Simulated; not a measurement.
# Na2S3NCu2, a composed functional: a self-consistent calculation at fixed positions

Program: an electronic-structure code (development build), plane waves with its own PAW datasets. The cell is a crystal's, with a point defect. It was generated, and needn't be a real material.

## Input

Lengths are in Å, energies in eV and positions fractional. Keys for the starting density, mixing and convergence are left out.

```yaml
crystal:
  lattice:
    - [-0.018974, 5.187566, -0.011576]
    - [5.249603, -0.018974, -0.044359]
    - [2.659716, 2.595884, -5.350503]
  atoms:
    - { symbol: Na, position: [0.485177, 0.535947, 0.010225] }
    - { symbol: Na, position: [0.226338, 0.736812, 0.510427] }
    - { symbol: S, position: [0.404474, 0.342107, 0.72508] }
    - { symbol: S, position: [0.629265, 0.147042, 0.25317] }
    - { symbol: "N", position: [0.850358, 0.9233, 0.75425] }
    - { symbol: S, position: [0.079313, 0.641772, 0.230808] }
    - { symbol: Cu, position: [0.005838, 0.003481, 0.000403] }
    - { symbol: Cu, position: [0.736693, 0.274344, 0.498058] }
kpoints:
  mp_grid: { grid: [2, 2, 2], shift: [0, 0, 0] }
magnetization:
  spin_polarized: false
scf:
  occupations: { method: gaussian, width: 0.2837 }
hamiltonian:
  pseudopotentials: { kind: paw }
  xc: { preset: r2scan0, exx: 0.193 }
basis:
  ecutwfc: 500
```

## Result

The hybrid ran on the mesh above. Its free energy and density were then corrected to a 4×4×4 mesh, by adding the change that an r2SCAN run showed between the two meshes.

- Free energy: -19332.7795 eV per cell, -2416.5974 eV per atom (its zero depends on the PAW datasets)
- Valence electrons: 79
- k-points at the start of the run: 8
- Spin: not polarised

Electrons near each atom are the smooth valence density's integral over a sphere (radii in Å: Na 1.40, S 1.32, N 1.02, Cu 1.40). The spheres may overlap, only waves up to 11 Å⁻¹ are summed, and the values aren't ionic charges.

| Atom | Electrons |
|---|---|
| Na 1 | 8.79 |
| Na 2 | 8.62 |
| S 3 | 5.66 |
| S 4 | 5.33 |
| N 5 | 4.38 |
| S 6 | 5.62 |
| Cu 7 | 18.87 |
| Cu 8 | 19.26 |

Long-wave Fourier components of the smooth valence density, as its integral over the cell times exp(-iG·r), in electrons:

| h k l | d, Å | Re | Im |
|---|---|---|---|
| 0 0 1 | 5.322 | -0.12 | -0.53 |
| 0 1 1 | 4.739 | 13.4 | 13.4 |
| 0 1 0 | 4.676 | 7.42 | -9.19 |
| 1 0 1 | 4.671 | 11.1 | -11.4 |
| 1 0 0 | 4.655 | 8.55 | 9.83 |
| 1 -1 0 | 3.703 | 0.15 | -3.54 |
| 1 1 1 | 3.676 | -0.43 | -2.21 |
| 1 -1 -1 | 3.052 | 42.9 | -4.17 |
| 1 1 2 | 3.046 | 43.0 | -13.7 |
| 1 -1 1 | 3.027 | 39.4 | 15.7 |
| 1 1 0 | 3.004 | 42.4 | 9.85 |
| 0 1 2 | 2.963 | 4.85 | -3.96 |
| 1 0 2 | 2.935 | 4.91 | 5.37 |
| 1 0 -1 | 2.922 | 8.66 | -8.47 |

This state isn't known to be the ground state.
